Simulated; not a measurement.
# Sc2, PBE: a self-consistent calculation at fixed positions

Program: an electronic-structure code (development build), plane waves with its own PAW datasets. The cell is strained, with displaced atoms. It was generated, and needn't be a real material.

## Input

Lengths are in Å, energies in eV and positions fractional. Keys for the starting density, mixing and convergence are left out.

```yaml
crystal:
  lattice:
    - [-2.318297, -0.002705, 2.272081]
    - [2.305981, -0.066513, 2.259765]
    - [-0.063808, 4.533726, -0.069219]
  atoms:
    - { symbol: Sc, position: [0.011887, 0.020135, 0.008435] }
    - { symbol: Sc, position: [0.529985, 0.476671, 0.515535] }
kpoints:
  mp_grid: { grid: [6, 6, 4], shift: [0.5, 0.5, 0.5] }
magnetization:
  spin_polarized: false
scf:
  occupations: { method: fermi_dirac }
  lower_state_search: "off"
hamiltonian:
  pseudopotentials: { kind: paw }
  xc: pbe
basis:
  ecutwfc: 420
```

## Result

- Free energy: -4271.5199 eV per cell, -2135.7599 eV per atom (its zero depends on the PAW datasets)
- Energy extrapolated to zero smearing: -4271.4548 eV per cell
- Valence electrons: 22
- k-points at the start of the run: 72
- Spin: not polarised

Electrons near each atom are the smooth valence density's integral over a sphere (radii in Å: Sc 1.40). The spheres may overlap, only waves up to 11 Å⁻¹ are summed, and the values aren't ionic charges.

| Atom | Electrons |
|---|---|
| Sc 1 | 9.53 |
| Sc 2 | 9.53 |

Long-wave Fourier components of the smooth valence density, as its integral over the cell times exp(-iG·r), in electrons:

| h k l | d, Å | Re | Im |
|---|---|---|---|
| 0 0 1 | 4.531 | 0.03 | 0.38 |
| 1 0 0 | 3.245 | 0.10 | 0.75 |
| 0 1 0 | 3.226 | 0.02 | -1.80 |
| 0 1 -1 | 2.681 | 11.1 | 0.95 |
| 1 0 -1 | 2.641 | 11.1 | -0.63 |
| 1 0 1 | 2.635 | 10.9 | -2.28 |
| 0 1 1 | 2.578 | 10.8 | -0.71 |
| 1 -1 0 | 2.311 | 9.56 | -1.36 |
| 0 0 2 | 2.265 | 9.51 | -1.44 |
| 1 1 0 | 2.265 | 9.53 | -1.16 |
| 1 -1 1 | 2.083 | 0.40 | 1.80 |
| 1 1 -1 | 2.051 | -0.04 | -0.86 |
| 1 -1 -1 | 2.036 | 0.10 | 1.44 |
| 1 1 1 | 2.002 | -0.09 | -0.47 |

This state isn't known to be the ground state.
